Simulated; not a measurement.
# O7Fe2, PBE: a self-consistent calculation at fixed positions

Program: an electronic-structure code (development build), plane waves with its own PAW datasets. The system is an isolated atom, molecule or cluster in a periodic box.

## Input

Lengths are in Å, energies in eV and positions fractional. Keys for the starting density, mixing and convergence are left out.

```yaml
crystal:
  lattice:
    - [14.695979, 0.0, 0.0]
    - [0.0, 14.695979, 0.0]
    - [0.0, 0.0, 14.695979]
  atoms:
    - { symbol: O, position: [0.5, 0.5, 0.5] }
    - { symbol: Fe, position: [0.5, 0.627529239, 0.5], spin: 4 }
    - { symbol: O, position: [0.372470761, 0.627529239, 0.5] }
    - { symbol: Fe, position: [0.5, 0.372470761, 0.5], spin: 4 }
    - { symbol: O, position: [0.372470761, 0.372470761, 0.5] }
    - { symbol: O, position: [0.627529239, 0.627529239, 0.5] }
    - { symbol: O, position: [0.5, 0.372470761, 0.629649388] }
    - { symbol: O, position: [0.627529239, 0.372470761, 0.5] }
    - { symbol: O, position: [0.5, 0.372470761, 0.370350612] }
kpoints:
  mp_grid: { grid: [1, 1, 1], shift: [0.0, 0.0, 0.0] }
magnetization:
  spin_polarized: true
scf:
  occupations: { method: fermi_dirac, width: 0.0275 }
hamiltonian:
  pseudopotentials: { kind: paw }
  xc: pbe
basis:
  ecutwfc: 420
```

## Result

- Free energy: -12910.7004 eV per cell, -1434.5223 eV per atom (its zero depends on the PAW datasets)
- Energy extrapolated to zero smearing: -12910.6837 eV per cell
- Valence electrons: 74
- k-points at the start of the run: 1 (the crystal's symmetry wasn't imposed)
- Spin: collinear
- Total spin moment of the cell: about 11.4 μB

Electrons near each atom are the smooth valence density's integral over a sphere (radii in Å: O 0.95, Fe 1.40). The spheres may overlap, only waves up to 11 Å⁻¹ are summed, and the values aren't ionic charges. The spin moments are the program's own, from other spheres that don't overlap.

| Atom | Electrons | Spin moment, μB |
|---|---|---|
| O 1 | 5.44 | 0.66 |
| Fe 2 | 15.79 | 2.63 |
| O 3 | 5.31 | 0.70 |
| Fe 4 | 16.60 | 2.22 |
| O 5 | 5.25 | 1.05 |
| O 6 | 5.30 | -0.71 |
| O 7 | 5.24 | 1.06 |
| O 8 | 5.26 | 1.05 |
| O 9 | 5.24 | 1.06 |

Long-wave Fourier components of the smooth valence density, as its integral over the cell times exp(-iG·r), in electrons:

| h k l | d, Å | Re | Im |
|---|---|---|---|
| 0 0 1 | 14.696 | -69.0 | 0.00 |
| 0 1 0 | 14.696 | -52.6 | -8.62 |
| 1 0 0 | 14.696 | -65.4 | -0.03 |
| 0 1 1 | 10.392 | 49.2 | 5.79 |
| 0 1 -1 | 10.392 | 49.2 | 5.79 |
| 1 0 1 | 10.392 | 60.6 | 0.03 |
| 1 0 -1 | 10.392 | 60.6 | 0.03 |
| 1 1 0 | 10.392 | 46.7 | 8.57 |
| 1 -1 0 | 10.392 | 46.6 | -8.53 |
| 1 1 1 | 8.485 | -43.4 | -5.77 |
| 1 1 -1 | 8.485 | -43.4 | -5.77 |
| 1 -1 1 | 8.485 | -43.3 | 5.73 |
| 1 -1 -1 | 8.485 | -43.3 | 5.73 |
| 0 0 2 | 7.348 | 57.3 | 0.00 |

This state isn't known to be the ground state.
